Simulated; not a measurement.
# Te4Pb2Al2, r2SCAN: a self-consistent calculation at fixed positions

Program: an electronic-structure code (development build), plane waves with its own PAW datasets. The cell is a known structure type with other elements put in, at an estimated volume. It was generated, and needn't be a real material.

## Input

Lengths are in Å, energies in eV and positions fractional. Keys for the starting density, mixing and convergence are left out.

```yaml
crystal:
  lattice:
    - [0.0, 6.341704, 0.0]
    - [6.341704, 0.0, 0.0]
    - [3.170852, 3.170852, -6.263175]
  atoms:
    - { symbol: Te, position: [0.375, 0.375, 0.75] }
    - { symbol: Te, position: [0.625, 0.125, 0.25] }
    - { symbol: Te, position: [0.875, 0.875, 0.75] }
    - { symbol: Te, position: [0.125, 0.625, 0.25] }
    - { symbol: Pb, position: [0.0, 0.0, 0.0] }
    - { symbol: Pb, position: [0.75, 0.25, 0.5] }
    - { symbol: Al, position: [0.5, 0.5, 0.0] }
    - { symbol: Al, position: [0.25, 0.75, 0.5] }
kpoints:
  mp_grid: { grid: [3, 3, 3], shift: [0.0, 0.0, 0.0] }
magnetization:
  spin_polarized: false
scf:
  occupations: { method: fermi_dirac, width: 0.023 }
  lower_state_search: "off"
hamiltonian:
  pseudopotentials: { kind: paw }
  xc: r2scan
basis:
  ecutwfc: 500
```

## Result

- Free energy: -52898.4918 eV per cell, -6612.3115 eV per atom (its zero depends on the PAW datasets)
- Energy extrapolated to zero smearing: -52898.4886 eV per cell
- Valence electrons: 98
- k-points at the start of the run: 6
- Spin: not polarised

Electrons near each atom are the smooth valence density's integral over a sphere (radii in Å: Te 1.40, Pb 1.40, Al 1.40). The spheres may overlap, only waves up to 11 Å⁻¹ are summed, and the values aren't ionic charges.

| Atom | Electrons |
|---|---|
| Te 1 | 14.28 |
| Te 2 | 14.28 |
| Te 3 | 14.28 |
| Te 4 | 14.28 |
| Pb 5 | 12.28 |
| Pb 6 | 12.28 |
| Al 7 | 1.90 |
| Al 8 | 1.90 |

Long-wave Fourier components of the smooth valence density, as its integral over the cell times exp(-iG·r), in electrons:

| h k l | d, Å | Re | Im |
|---|---|---|---|
| 0 1 0 | 5.658 | 9.55 | -9.55 |
| 1 0 0 | 5.658 | 9.55 | 9.55 |
| 0 1 1 | 5.658 | 9.55 | 9.55 |
| 1 0 1 | 5.658 | 9.55 | -9.55 |
| 1 1 0 | 3.646 | 19.5 | 43.7 |
| 1 -1 1 | 3.646 | 19.5 | 43.7 |
| 1 -1 -1 | 3.646 | 19.5 | -43.7 |
| 1 1 2 | 3.646 | 19.5 | -43.7 |
| 0 1 2 | 3.487 | 7.89 | -7.89 |
| 0 1 -1 | 3.487 | 7.89 | 7.89 |
| 1 0 2 | 3.487 | 7.89 | 7.89 |
| 1 0 -1 | 3.487 | 7.89 | -7.89 |
| 0 2 1 | 3.171 | -22.4 | 0.00 |
| 2 0 1 | 3.171 | -22.4 | 0.00 |

This state isn't known to be the ground state.
